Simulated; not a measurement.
# O3Pr2Sr, a composed functional +U: a self-consistent calculation at fixed positions

Program: an electronic-structure code (development build), plane waves with its own PAW datasets. The cell is a known structure type with other elements put in, at an estimated volume. It was generated, and needn't be a real material.

## Input

Lengths are in Å, energies in eV and positions fractional. Keys for the starting density, mixing and convergence are left out.

```yaml
crystal:
  lattice:
    - [4.394609, 0.0, 0.0]
    - [2.197304, -6.462801, 0.0]
    - [0.0, 0.0, -3.904207]
  atoms:
    - { symbol: O, position: [0.5, 0.0, 0.0] }
    - { symbol: Pr, position: [0.3342, 0.3316, 0.0], spin: 2.0 }
    - { symbol: Pr, position: [0.6658, 0.6684, 0.0], spin: 2.0 }
    - { symbol: O, position: [0.1699, 0.6602, 0.0] }
    - { symbol: O, position: [0.8301, 0.3398, 0.0] }
    - { symbol: Sr, position: [0.0, 0.0, 0.5] }
kpoints:
  mp_grid: { grid: [4, 3, 5], shift: [0.0, 0.0, 0.5] }
magnetization:
  spin_polarized: true
scf:
  occupations: { method: gaussian, width: 0.0296 }
hamiltonian:
  pseudopotentials: { kind: paw }
  xc:
    exchange: { pbe: { weight: 1.0, kappa: 0.823, mu: 0.1867 } }
    correlation: lda
  hubbard:
    sites: [{ species: Pr, l: f, u_eff: 6.08 }]
    projectors: all-electron-ortho-atomic
basis:
  ecutwfc: 420
```

## Result

- Free energy: -19224.3024 eV per cell, -3204.0504 eV per atom (its zero depends on the PAW datasets)
- Energy extrapolated to zero smearing: -19224.3020 eV per cell
- Valence electrons: 54
- k-points at the start of the run: 31 (the crystal's symmetry wasn't imposed)
- Spin: collinear
- Total spin moment of the cell: about 4.4 μB

Electrons near each atom are the smooth valence density's integral over a sphere (radii in Å: O 0.95, Pr 1.40, Sr 1.40). The spheres may overlap, only waves up to 11 Å⁻¹ are summed, and the values aren't ionic charges. The spin moments are the program's own, from other spheres that don't overlap.

| Atom | Electrons | Spin moment, μB |
|---|---|---|
| O 1 | 5.77 | -0.02 |
| Pr 2 | 10.91 | 1.82 |
| Pr 3 | 10.91 | 1.82 |
| O 4 | 5.85 | -0.02 |
| O 5 | 5.85 | -0.02 |
| Sr 6 | 8.03 | 0.04 |

Long-wave Fourier components of the smooth valence density, as its integral over the cell times exp(-iG·r), in electrons:

| h k l | d, Å | Re | Im |
|---|---|---|---|
| 0 1 0 | 6.463 | -2.70 | 0.00 |
| 1 0 0 | 4.161 | -2.21 | 0.00 |
| 1 1 0 | 4.161 | -2.21 | 0.00 |
| 0 0 1 | 3.904 | 24.8 | 0.00 |
| 0 1 1 | 3.342 | -11.9 | 0.00 |
| 0 1 -1 | 3.342 | -11.9 | 0.00 |
| 0 2 0 | 3.231 | -0.92 | 0.00 |
| 1 -1 0 | 3.077 | 2.66 | 0.00 |
| 1 2 0 | 3.077 | 2.66 | 0.00 |
| 1 0 1 | 2.847 | -9.76 | 0.00 |
| 1 0 -1 | 2.847 | -9.76 | 0.00 |
| 1 1 1 | 2.847 | -9.76 | 0.00 |
| 1 1 -1 | 2.847 | -9.76 | 0.00 |
| 0 2 1 | 2.489 | -7.32 | 0.00 |

This state isn't known to be the ground state. An open f shell has many self-consistent states, and a run often ends in a higher one.
